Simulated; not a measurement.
# IrHf, a composed functional: a self-consistent calculation at fixed positions

Program: an electronic-structure code (development build), plane waves with its own PAW datasets. The cell is a known structure type with other elements put in, at an estimated volume. It was generated, and needn't be a real material.

## Input

Lengths are in Å, energies in eV and positions fractional. Keys for the starting density, mixing and convergence are left out.

```yaml
crystal:
  lattice:
    - [3.259818, 0.0, 0.0]
    - [0.0, 3.259818, 0.0]
    - [0.0, 0.0, 3.259818]
  atoms:
    - { symbol: Ir, position: [0.5, 0.5, 0.5] }
    - { symbol: Hf, position: [0.0, 0.0, 0.0] }
kpoints:
  mp_grid: { grid: [4, 4, 4], shift: [0, 0, 0] }
magnetization:
  spin_polarized: false
scf:
  occupations: { method: fermi_dirac }
hamiltonian:
  pseudopotentials: { kind: paw }
  xc:
    exchange: pbe
    correlation: pbe
    exx: { coeff: 0.323, omega: 0.172 }
basis:
  ecutwfc: 420
```

## Result

The hybrid ran on the mesh above. Its free energy and density were then corrected to a 6×6×6 mesh, by adding the change that a PBE run showed between the two meshes.

- Free energy: -27661.0715 eV per cell, -13830.5357 eV per atom (its zero depends on the PAW datasets)
- Valence electrons: 43
- k-points at the start of the run: 10
- Spin: not polarised

Electrons near each atom are the smooth valence density's integral over a sphere (radii in Å: Ir 1.40, Hf 1.40). The spheres may overlap, only waves up to 11 Å⁻¹ are summed, and the values aren't ionic charges.

| Atom | Electrons |
|---|---|
| Ir 1 | 16.17 |
| Hf 2 | 24.03 |

Long-wave Fourier components of the smooth valence density, as its integral over the cell times exp(-iG·r), in electrons:

| h k l | d, Å | Re | Im |
|---|---|---|---|
| 0 0 1 | 3.260 | 7.45 | 0.00 |
| 0 1 0 | 3.260 | 7.45 | 0.00 |
| 1 0 0 | 3.260 | 7.45 | 0.00 |
| 0 1 1 | 2.305 | 21.2 | 0.00 |
| 0 1 -1 | 2.305 | 21.2 | 0.00 |
| 1 0 1 | 2.305 | 21.2 | 0.00 |
| 1 0 -1 | 2.305 | 21.2 | 0.00 |
| 1 1 0 | 2.305 | 21.2 | 0.00 |
| 1 -1 0 | 2.305 | 21.2 | 0.00 |
| 1 1 1 | 1.882 | 6.32 | 0.00 |
| 1 1 -1 | 1.882 | 6.32 | 0.00 |
| 1 -1 1 | 1.882 | 6.32 | 0.00 |
| 1 -1 -1 | 1.882 | 6.32 | 0.00 |
| 0 0 2 | 1.630 | 12.7 | 0.00 |

This state isn't known to be the ground state.
